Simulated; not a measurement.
# Pt6Si4Er2, r2SCAN: a self-consistent calculation at fixed positions

Program: an electronic-structure code (development build), plane waves with its own PAW datasets. The cell is a known structure type with other elements put in, at an estimated volume. It was generated, and needn't be a real material.

## Input

Lengths are in Å, energies in eV and positions fractional. Keys for the starting density, mixing and convergence are left out.

```yaml
crystal:
  lattice:
    - [8.94365257, -5.16632719, 0.0]
    - [3.0353193, -5.16632719, -3.45195798]
    - [6.0165375, 0.0, -3.45195798]
  atoms:
    - { symbol: Pt, position: [0.25, 0.25, 0.25] }
    - { symbol: Pt, position: [0.75, 0.75, 0.75] }
    - { symbol: Pt, position: [0.0, 0.5, 0.0] }
    - { symbol: Pt, position: [0.5, 0.0, 0.5] }
    - { symbol: Si, position: [0.332, 0.996, 0.004] }
    - { symbol: Si, position: [0.832, 0.496, 0.504] }
    - { symbol: Si, position: [0.168, 0.504, 0.496] }
    - { symbol: Si, position: [0.668, 0.004, 0.996] }
    - { symbol: Er, position: [0.0, 0.0, 0.0], spin: 3.0 }
    - { symbol: Er, position: [0.5, 0.5, 0.5], spin: 3.0 }
    - { symbol: Pt, position: [0.0, 0.0, 0.5] }
    - { symbol: Pt, position: [0.5, 0.5, 0.0] }
kpoints:
  mp_grid: { grid: [3, 4, 4], shift: [0.0, 0.5, 0.5] }
magnetization:
  spin_polarized: true
scf:
  occupations: { method: fermi_dirac }
hamiltonian:
  pseudopotentials: { kind: paw }
  xc: r2scan
basis:
  ecutwfc: 500
```

## Result

- Free energy: -101985.7318 eV per cell, -8498.8110 eV per atom (its zero depends on the PAW datasets)
- Energy extrapolated to zero smearing: -101985.5384 eV per cell
- Valence electrons: 168
- k-points at the start of the run: 24
- Spin: collinear
- Total spin moment of the cell: about 5.8 μB

Electrons near each atom are the smooth valence density's integral over a sphere (radii in Å: Pt 1.40, Si 1.40, Er 1.40). The spheres may overlap, only waves up to 11 Å⁻¹ are summed, and the values aren't ionic charges. The spin moments are the program's own, from other spheres that don't overlap.

| Atom | Electrons | Spin moment, μB |
|---|---|---|
| Pt 1 | 17.23 | 0.01 |
| Pt 2 | 17.23 | 0.01 |
| Pt 3 | 17.23 | 0.01 |
| Pt 4 | 17.23 | 0.01 |
| Si 5 | 3.94 | 0.00 |
| Si 6 | 3.94 | 0.00 |
| Si 7 | 3.94 | 0.00 |
| Si 8 | 3.94 | 0.00 |
| Er 9 | 19.69 | 2.79 |
| Er 10 | 19.69 | 2.79 |
| Pt 11 | 17.28 | 0.02 |
| Pt 12 | 17.28 | 0.02 |

Long-wave Fourier components of the smooth valence density, as its integral over the cell times exp(-iG·r), in electrons:

| h k l | d, Å | Re | Im |
|---|---|---|---|
| 1 1 0 | 5.166 | 1.97 | 0.00 |
| 1 0 1 | 5.164 | 1.53 | 0.00 |
| 2 1 1 | 5.164 | 1.54 | 0.00 |
| 0 1 1 | 3.452 | -36.3 | 0.00 |
| 0 1 -1 | 2.982 | 10.8 | 0.00 |
| 3 2 1 | 2.982 | 10.8 | 0.00 |
| 3 1 2 | 2.981 | 10.8 | 0.00 |
| 1 1 2 | 2.888 | 47.1 | 0.00 |
| 2 2 2 | 2.888 | 47.1 | 0.00 |
| 1 0 -1 | 2.870 | 47.0 | 0.00 |
| 1 2 1 | 2.870 | 47.0 | 0.00 |
| 1 -1 0 | 2.852 | 46.6 | 0.00 |
| 2 0 0 | 2.852 | 46.6 | 0.00 |
| 2 2 0 | 2.583 | 80.1 | 0.00 |

This state isn't known to be the ground state. An open f shell has many self-consistent states, and a run often ends in a higher one.
